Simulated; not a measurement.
# Si3C2Y2, r2SCAN0: a self-consistent calculation at fixed positions

Program: an electronic-structure code (development build), plane waves with its own PAW datasets. The cell is a known structure type with other elements put in, at an estimated volume. It was generated, and needn't be a real material.

## Input

Lengths are in Å, energies in eV and positions fractional. Keys for the starting density, mixing and convergence are left out.

```yaml
crystal:
  lattice:
    - [3.766912, 0.0, 0.0]
    - [1.883456, -7.61403, 0.0]
    - [0.0, 0.0, -4.016933]
  atoms:
    - { symbol: Si, position: [0.0, 0.0, 0.0] }
    - { symbol: C, position: [0.1048, 0.7904, 0.0] }
    - { symbol: C, position: [0.8952, 0.2096, 0.0] }
    - { symbol: Si, position: [0.2175, 0.565, 0.0] }
    - { symbol: Si, position: [0.7825, 0.435, 0.0] }
    - { symbol: "Y", position: [0.36452, 0.27096, 0.5] }
    - { symbol: "Y", position: [0.63548, 0.72904, 0.5] }
kpoints:
  mp_grid: { grid: [3, 2, 3], shift: [0, 0, 0] }
magnetization:
  spin_polarized: false
scf:
  occupations: { method: gaussian, width: 0.015 }
hamiltonian:
  pseudopotentials: { kind: paw }
  xc: r2scan0
basis:
  ecutwfc: 500
```

## Result

The hybrid ran on the mesh above. Its free energy and density were then corrected to a 5×3×5 mesh, by adding the change that an r2SCAN run showed between the two meshes.

- Free energy: -10137.7613 eV per cell, -1448.2516 eV per atom (its zero depends on the PAW datasets)
- Valence electrons: 42
- k-points at the start of the run: 8
- Spin: not polarised

Electrons near each atom are the smooth valence density's integral over a sphere (radii in Å: Si 1.40, C 1.06, Y 1.40). The spheres may overlap, only waves up to 11 Å⁻¹ are summed, and the values aren't ionic charges.

| Atom | Electrons |
|---|---|
| Si 1 | 4.75 |
| C 2 | 4.25 |
| C 3 | 4.25 |
| Si 4 | 4.56 |
| Si 5 | 4.56 |
| Y 6 | 8.82 |
| Y 7 | 8.82 |

Long-wave Fourier components of the smooth valence density, as its integral over the cell times exp(-iG·r), in electrons:

| h k l | d, Å | Re | Im |
|---|---|---|---|
| 0 1 0 | 7.614 | -3.46 | 0.00 |
| 0 0 1 | 4.017 | -1.76 | 0.00 |
| 0 2 0 | 3.807 | -13.5 | 0.00 |
| 1 0 0 | 3.657 | -1.51 | 0.00 |
| 1 1 0 | 3.657 | -1.51 | 0.00 |
| 0 1 1 | 3.553 | 1.63 | 0.00 |
| 0 1 -1 | 3.553 | 1.63 | 0.00 |
| 1 2 0 | 3.025 | 6.60 | 0.00 |
| 1 -1 0 | 3.025 | 6.59 | 0.00 |
| 0 2 1 | 2.763 | 6.94 | 0.00 |
| 0 2 -1 | 2.763 | 6.94 | 0.00 |
| 1 0 1 | 2.704 | 10.6 | 0.00 |
| 1 0 -1 | 2.704 | 10.6 | 0.00 |
| 1 1 1 | 2.704 | 10.6 | 0.00 |

This state isn't known to be the ground state.
